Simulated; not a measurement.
# Zr4As4S2, a composed functional: a self-consistent calculation at fixed positions

Program: an electronic-structure code (development build), plane waves with its own PAW datasets. The cell is a known structure type with other elements put in, at an estimated volume. It was generated, and needn't be a real material.

## Input

Lengths are in Å, energies in eV and positions fractional. Keys for the starting density, mixing and convergence are left out.

```yaml
crystal:
  lattice:
    - [3.980531, 0.0, 0.0]
    - [-1.990265, 3.447243, 0.0]
    - [0.0, 0.0, 14.129726]
  atoms:
    - { symbol: Zr, position: [0.3333, 0.6667, 0.8975] }
    - { symbol: Zr, position: [0.6666, 0.3333, 0.3975] }
    - { symbol: Zr, position: [0.3333, 0.6667, 0.6025] }
    - { symbol: Zr, position: [0.6667, 0.3334, 0.1025] }
    - { symbol: As, position: [0.3333, 0.6667, 0.0809] }
    - { symbol: As, position: [0.6666, 0.3333, 0.5809] }
    - { symbol: As, position: [0.3333, 0.6667, 0.4191] }
    - { symbol: As, position: [0.6667, 0.3334, 0.9191] }
    - { symbol: S, position: [0.0, 0.0, 0.25] }
    - { symbol: S, position: [0.0, 0.0, 0.75] }
kpoints:
  mp_grid: { grid: [3, 3, 1], shift: [0, 0, 0] }
magnetization:
  spin_polarized: false
scf:
  occupations: { method: methfessel_paxton, width: 0.025 }
hamiltonian:
  pseudopotentials: { kind: paw }
  xc: { preset: r2scan0, exx: 0.092 }
basis:
  ecutwfc: 500
```

## Result

The hybrid ran on the mesh above. Its free energy and density were then corrected to a 5×5×2 mesh, by adding the change that an r2SCAN run showed between the two meshes.

- Free energy: -38048.8117 eV per cell, -3804.8812 eV per atom (its zero depends on the PAW datasets)
- Valence electrons: 120
- k-points at the start of the run: 4
- Spin: not polarised

Electrons near each atom are the smooth valence density's integral over a sphere (radii in Å: Zr 1.40, As 1.40, S 1.32). The spheres may overlap, only waves up to 11 Å⁻¹ are summed, and the values aren't ionic charges.

| Atom | Electrons |
|---|---|
| Zr 1 | 10.52 |
| Zr 2 | 10.52 |
| Zr 3 | 10.52 |
| Zr 4 | 10.52 |
| As 5 | 15.04 |
| As 6 | 15.04 |
| As 7 | 15.04 |
| As 8 | 15.04 |
| S 9 | 5.23 |
| S 10 | 5.23 |

Long-wave Fourier components of the smooth valence density, as its integral over the cell times exp(-iG·r), in electrons:

| h k l | d, Å | Re | Im |
|---|---|---|---|
| 0 0 2 | 7.065 | 30.1 | 0.00 |
| 0 0 4 | 3.532 | -36.7 | 0.00 |
| 1 0 0 | 3.447 | -29.3 | -0.01 |
| 0 1 0 | 3.447 | -29.3 | 0.01 |
| 1 -1 0 | 3.447 | -29.3 | -0.01 |
| 1 0 1 | 3.349 | -4.67 | 0.00 |
| 1 0 -1 | 3.349 | 4.68 | 0.01 |
| 0 1 1 | 3.349 | 4.67 | 0.00 |
| 0 1 -1 | 3.349 | -4.68 | 0.01 |
| 1 -1 1 | 3.349 | 4.67 | 0.00 |
| 1 -1 -1 | 3.349 | -4.67 | 0.00 |
| 1 0 2 | 3.098 | -20.1 | 0.00 |
| 1 0 -2 | 3.098 | -20.1 | 0.00 |
| 0 1 2 | 3.098 | -20.1 | 0.00 |

This state isn't known to be the ground state.
